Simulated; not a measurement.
# Y3Li4N6Ge2, r2SCAN: a self-consistent calculation at fixed positions

Program: an electronic-structure code (development build), plane waves with its own PAW datasets. The cell is a slab in vacuum. It was generated, and needn't be a real material.

## Input

Lengths are in Å, energies in eV and positions fractional. Keys for the starting density, mixing and convergence are left out.

```yaml
crystal:
  lattice:
    - [5.86472, 0.0, 0.0]
    - [-2.546043, 5.088756, 0.0]
    - [0.0, 0.0, 22.41085143]
  atoms:
    - { symbol: "Y", position: [0.007541, 0.034103, 0.44190756] }
    - { symbol: Li, position: [0.531065, 0.19211, 0.40543841] }
    - { symbol: Li, position: [0.822141, 0.466507, 0.4786685] }
    - { symbol: Li, position: [0.503392, 0.83914, 0.47125021] }
    - { symbol: Li, position: [0.209911, 0.52619, 0.40050686] }
    - { symbol: "Y", position: [0.195997, 0.816109, 0.56802004] }
    - { symbol: "Y", position: [0.824463, 0.23643, 0.56896717] }
    - { symbol: "N", position: [0.562434, 0.906899, 0.37928055] }
    - { symbol: "N", position: [0.153748, 0.451929, 0.49131094] }
    - { symbol: "N", position: [0.487086, 0.190376, 0.49693249] }
    - { symbol: "N", position: [0.897599, 0.557489, 0.38778542] }
    - { symbol: "N", position: [0.244521, 0.263635, 0.60584419] }
    - { symbol: "N", position: [0.717567, 0.693302, 0.54021859] }
    - { symbol: Ge, position: [0.676595, 0.643928, 0.62071945] }
    - { symbol: Ge, position: [0.373549, 0.45115, 0.53098503] }
kpoints:
  mp_grid: { grid: [4, 4, 1], shift: [0.0, 0.0, 0.0] }
magnetization:
  spin_polarized: false
scf:
  occupations: { method: cold, width: 0.0278 }
  lower_state_search: "off"
hamiltonian:
  pseudopotentials: { kind: paw }
  xc: r2scan
efield:
  axis: 3
  dipole_correction: true
  amplitude: 0.3
basis:
  ecutwfc: 500
```

## Result

- Free energy: -23308.9046 eV per cell, -1553.9270 eV per atom (its zero depends on the PAW datasets)
- Energy extrapolated to zero smearing: -23308.9033 eV per cell
- Valence electrons: 103
- k-points at the start of the run: 10
- Spin: not polarised

Electrons near each atom are the smooth valence density's integral over a sphere (radii in Å: Y 1.40, Li 1.40, N 1.02, Ge 1.40). The spheres may overlap, only waves up to 11 Å⁻¹ are summed, and the values aren't ionic charges.

| Atom | Electrons |
|---|---|
| Y 1 | 8.77 |
| Li 2 | 3.44 |
| Li 3 | 3.84 |
| Li 4 | 3.35 |
| Li 5 | 3.16 |
| Y 6 | 8.89 |
| Y 7 | 8.94 |
| N 8 | 4.44 |
| N 9 | 5.29 |
| N 10 | 4.84 |
| N 11 | 4.43 |
| N 12 | 4.67 |
| N 13 | 5.00 |
| Ge 14 | 13.24 |
| Ge 15 | 14.94 |

Long-wave Fourier components of the smooth valence density, as its integral over the cell times exp(-iG·r), in electrons:

| h k l | d, Å | Re | Im |
|---|---|---|---|
| 0 0 1 | 22.411 | -90.1 | 10.2 |
| 0 0 2 | 11.205 | 57.6 | -16.8 |
| 0 0 3 | 7.470 | -20.5 | 18.0 |
| 0 0 4 | 5.603 | -6.25 | -14.8 |
| 1 0 0 | 5.245 | -5.72 | 2.45 |
| 1 0 1 | 5.107 | 2.77 | -3.50 |
| 1 0 -1 | 5.107 | 6.52 | 4.23 |
| 0 1 0 | 5.089 | -14.7 | 1.63 |
| 0 1 1 | 4.962 | 10.7 | -6.98 |
| 0 1 -1 | 4.962 | 15.1 | 8.45 |
| 1 -1 0 | 4.912 | 13.4 | 3.18 |
| 1 -1 1 | 4.798 | -9.42 | 7.81 |
| 1 -1 -1 | 4.798 | -13.0 | -14.6 |
| 1 0 2 | 4.750 | -0.27 | -0.47 |

This state isn't known to be the ground state.
